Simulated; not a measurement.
# Cs2Sm2Mn2Se6, r2SCAN: a self-consistent calculation at fixed positions

Program: an electronic-structure code (development build), plane waves with its own PAW datasets. The cell is strained, with displaced atoms. It was generated, and needn't be a real material.

## Input

Lengths are in Å, energies in eV and positions fractional. Keys for the starting density, mixing and convergence are left out.

```yaml
crystal:
  lattice:
    - [4.190655, 0.008124, -0.139764]
    - [2.080349, -8.184226, -0.425887]
    - [0.36806, -0.508497, -11.617265]
  atoms:
    - { symbol: Cs, position: [0.744635, 0.499441, 0.759085] }
    - { symbol: Cs, position: [0.292049, 0.467632, 0.24499] }
    - { symbol: Sm, position: [0.016807, 0.995439, 0.980414] }
    - { symbol: Sm, position: [0.9848, 0.982103, 0.508144] }
    - { symbol: Mn, position: [0.479062, 0.069511, 0.746734] }
    - { symbol: Mn, position: [0.566738, 0.920938, 0.245824] }
    - { symbol: Se, position: [0.389114, 0.242568, 0.946103] }
    - { symbol: Se, position: [0.593293, 0.761287, 0.454998] }
    - { symbol: Se, position: [0.66106, 0.762582, 0.059157] }
    - { symbol: Se, position: [0.393643, 0.225213, 0.558449] }
    - { symbol: Se, position: [0.061849, 0.90415, 0.734264] }
    - { symbol: Se, position: [0.930855, 0.115675, 0.252018] }
kpoints:
  mp_grid: { grid: [5, 3, 2], shift: [0.0, 0.5, 0.5] }
magnetization:
  spin_polarized: false
scf:
  occupations: { method: fermi_dirac }
  lower_state_search: standard
hamiltonian:
  pseudopotentials: { kind: paw }
  xc: r2scan
basis:
  ecutwfc: 500
```

## Result

- Free energy: -68566.5012 eV per cell, -5713.8751 eV per atom (its zero depends on the PAW datasets)
- Energy extrapolated to zero smearing: -68566.2536 eV per cell
- Valence electrons: 176
- k-points at the start of the run: 15
- Spin: not polarised

Electrons near each atom are the smooth valence density's integral over a sphere (radii in Å: Cs 1.40, Sm 1.40, Mn 1.40, Se 1.40). The spheres may overlap, only waves up to 11 Å⁻¹ are summed, and the values aren't ionic charges.

| Atom | Electrons |
|---|---|
| Cs 1 | 6.68 |
| Cs 2 | 6.68 |
| Sm 3 | 13.62 |
| Sm 4 | 13.69 |
| Mn 5 | 14.22 |
| Mn 6 | 14.02 |
| Se 7 | 15.03 |
| Se 8 | 15.04 |
| Se 9 | 15.06 |
| Se 10 | 15.06 |
| Se 11 | 15.18 |
| Se 12 | 15.01 |

Long-wave Fourier components of the smooth valence density, as its integral over the cell times exp(-iG·r), in electrons:

| h k l | d, Å | Re | Im |
|---|---|---|---|
| 0 0 1 | 11.565 | -1.31 | 3.30 |
| 0 1 0 | 8.165 | 68.1 | -0.19 |
| 0 1 1 | 6.963 | 9.11 | 1.67 |
| 0 1 -1 | 6.412 | -15.6 | -6.32 |
| 0 0 2 | 5.783 | 2.59 | -4.16 |
| 0 1 2 | 4.926 | -2.16 | 1.77 |
| 0 1 -2 | 4.536 | -9.37 | 7.21 |
| 0 2 0 | 4.082 | 0.59 | 3.75 |
| 1 0 0 | 4.061 | -16.5 | 5.74 |
| 1 1 0 | 4.045 | -14.0 | 5.21 |
| 0 2 1 | 3.960 | -1.05 | 6.31 |
| 1 1 1 | 3.924 | -16.6 | 3.96 |
| 1 0 1 | 3.882 | 21.5 | 2.14 |
| 0 0 3 | 3.855 | 0.32 | 7.17 |

This state isn't known to be the ground state.
